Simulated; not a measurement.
# Pt2Bi4, r2SCAN: a self-consistent calculation at fixed positions

Program: an electronic-structure code (development build), plane waves with its own PAW datasets. The cell is a known structure type with other elements put in, then strained and with its atoms displaced. It was generated, and needn't be a real material.

## Input

Lengths are in Å, energies in eV and positions fractional. Keys for the starting density, mixing and convergence are left out.

```yaml
crystal:
  lattice:
    - [0.017424, -0.048465, 5.836324]
    - [3.582593, -3.583231, 2.958548]
    - [3.554579, 3.572641, -2.937189]
  atoms:
    - { symbol: Pt, position: [0.266493, 0.000624, 0.005164] }
    - { symbol: Pt, position: [0.763775, 0.975571, 0.989588] }
    - { symbol: Bi, position: [0.665606, 0.499222, 0.823623] }
    - { symbol: Bi, position: [0.148321, 0.193853, 0.494364] }
    - { symbol: Bi, position: [0.323955, 0.523472, 0.187373] }
    - { symbol: Bi, position: [0.853837, 0.804284, 0.513676] }
kpoints:
  mp_grid: { grid: [4, 4, 4], shift: [0.0, 0.0, 0.0] }
magnetization:
  spin_polarized: false
scf:
  occupations: { method: fermi_dirac, width: 0.0733 }
  lower_state_search: "off"
hamiltonian:
  pseudopotentials: { kind: paw }
  xc: r2scan
basis:
  ecutwfc: 500
```

## Result

- Free energy: -74717.9752 eV per cell, -12452.9959 eV per atom (its zero depends on the PAW datasets)
- Energy extrapolated to zero smearing: -74717.9494 eV per cell
- Valence electrons: 96
- k-points at the start of the run: 36
- Spin: not polarised

Electrons near each atom are the smooth valence density's integral over a sphere (radii in Å: Pt 1.40, Bi 1.40). The spheres may overlap, only waves up to 11 Å⁻¹ are summed, and the values aren't ionic charges.

| Atom | Electrons |
|---|---|
| Pt 1 | 16.91 |
| Pt 2 | 16.94 |
| Bi 3 | 12.78 |
| Bi 4 | 12.78 |
| Bi 5 | 12.79 |
| Bi 6 | 12.79 |

Long-wave Fourier components of the smooth valence density, as the integral over the cell of the density times exp(-iG·r), in electrons:

| h k l | d, Å | Re | Im |
|---|---|---|---|
| 0 1 0 | 5.043 | 14.6 | 3.92 |
| 0 0 1 | 5.029 | 16.4 | 0.74 |
| 1 1 -1 | 4.547 | 0.15 | 0.40 |
| 1 1 0 | 4.531 | -2.59 | -0.40 |
| 1 0 -1 | 4.505 | 2.19 | 0.52 |
| 1 0 0 | 4.474 | 2.46 | -0.41 |
| 0 1 1 | 3.568 | 11.1 | 3.10 |
| 0 1 -1 | 3.553 | 10.8 | 1.63 |
| 2 1 -1 | 2.918 | 9.46 | 3.51 |
| 1 2 -1 | 2.816 | 18.6 | -0.20 |
| 1 2 0 | 2.816 | -26.5 | 0.71 |
| 1 1 -2 | 2.805 | -23.6 | -0.92 |
| 1 0 -2 | 2.799 | 23.3 | 1.51 |
| 1 1 1 | 2.793 | 18.8 | -1.23 |

This state isn't known to be the ground state.
